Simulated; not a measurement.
# In4Ni2S8, PBE: a self-consistent calculation at fixed positions

Program: an electronic-structure code (development build), plane waves with its own PAW datasets. The cell is strained, with displaced atoms. It was generated, and needn't be a real material.

## Input

Lengths are in Å, energies in eV and positions fractional. Keys for the starting density, mixing and convergence are left out.

```yaml
crystal:
  lattice:
    - [0.008819, 5.405061, 5.402627]
    - [5.403574, 0.011831, 5.399615]
    - [5.41872, 5.417195, -0.003315]
  atoms:
    - { symbol: In, position: [0.618997, 0.634645, 0.624407] }
    - { symbol: In, position: [0.142923, 0.620858, 0.617139] }
    - { symbol: In, position: [0.629125, 0.621522, 0.130274] }
    - { symbol: In, position: [0.638142, 0.108966, 0.629153] }
    - { symbol: Ni, position: [0.006729, 0.000454, 0.992293] }
    - { symbol: Ni, position: [0.256845, 0.237393, 0.268334] }
    - { symbol: S, position: [0.366326, 0.396508, 0.385616] }
    - { symbol: S, position: [0.388821, 0.861214, 0.880696] }
    - { symbol: S, position: [0.38013, 0.386085, 0.84244] }
    - { symbol: S, position: [0.853539, 0.406894, 0.871537] }
    - { symbol: S, position: [0.847273, 0.384699, 0.381669] }
    - { symbol: S, position: [0.872243, 0.873825, 0.860316] }
    - { symbol: S, position: [0.386137, 0.853397, 0.381705] }
    - { symbol: S, position: [0.879048, 0.861819, 0.397325] }
kpoints:
  mp_grid: { grid: [3, 3, 3], shift: [0.0, 0.0, 0.0] }
magnetization:
  spin_polarized: false
scf:
  occupations: { method: fermi_dirac }
  lower_state_search: "off"
hamiltonian:
  pseudopotentials: { kind: paw }
  xc: pbe
basis:
  ecutwfc: 420
```

## Result

- Free energy: -41291.3629 eV per cell, -2949.3831 eV per atom (its zero depends on the PAW datasets)
- Energy extrapolated to zero smearing: -41291.1190 eV per cell
- Valence electrons: 136
- k-points at the start of the run: 14
- Spin: not polarised

Electrons near each atom are the smooth valence density's integral over a sphere (radii in Å: In 1.40, Ni 1.38, S 1.32). The spheres may overlap, only waves up to 11 Å⁻¹ are summed, and the values aren't ionic charges.

| Atom | Electrons |
|---|---|
| In 1 | 11.43 |
| In 2 | 11.50 |
| In 3 | 11.45 |
| In 4 | 11.41 |
| Ni 5 | 17.14 |
| Ni 6 | 17.11 |
| S 7 | 5.32 |
| S 8 | 5.29 |
| S 9 | 5.29 |
| S 10 | 5.28 |
| S 11 | 5.29 |
| S 12 | 5.30 |
| S 13 | 5.34 |
| S 14 | 5.29 |

Long-wave Fourier components of the smooth valence density, as its integral over the cell times exp(-iG·r), in electrons:

| h k l | d, Å | Re | Im |
|---|---|---|---|
| 0 0 1 | 6.253 | -3.49 | 1.47 |
| 1 1 1 | 6.248 | -0.42 | -0.73 |
| 1 0 0 | 6.234 | -1.69 | -0.49 |
| 0 1 0 | 6.229 | 0.44 | 2.72 |
| 0 1 1 | 5.407 | 0.20 | 1.34 |
| 1 0 1 | 5.405 | 0.20 | 2.77 |
| 1 1 0 | 5.403 | 1.43 | -1.34 |
| 1 1 2 | 3.831 | 29.9 | -2.12 |
| 1 0 -1 | 3.824 | 29.9 | 1.23 |
| 0 1 -1 | 3.821 | 29.8 | -0.14 |
| 2 1 1 | 3.821 | 29.8 | -3.17 |
| 1 2 1 | 3.820 | 30.1 | 0.87 |
| 1 -1 0 | 3.814 | 30.1 | 0.71 |
| 0 1 2 | 3.265 | 26.7 | 25.9 |

This state isn't known to be the ground state.
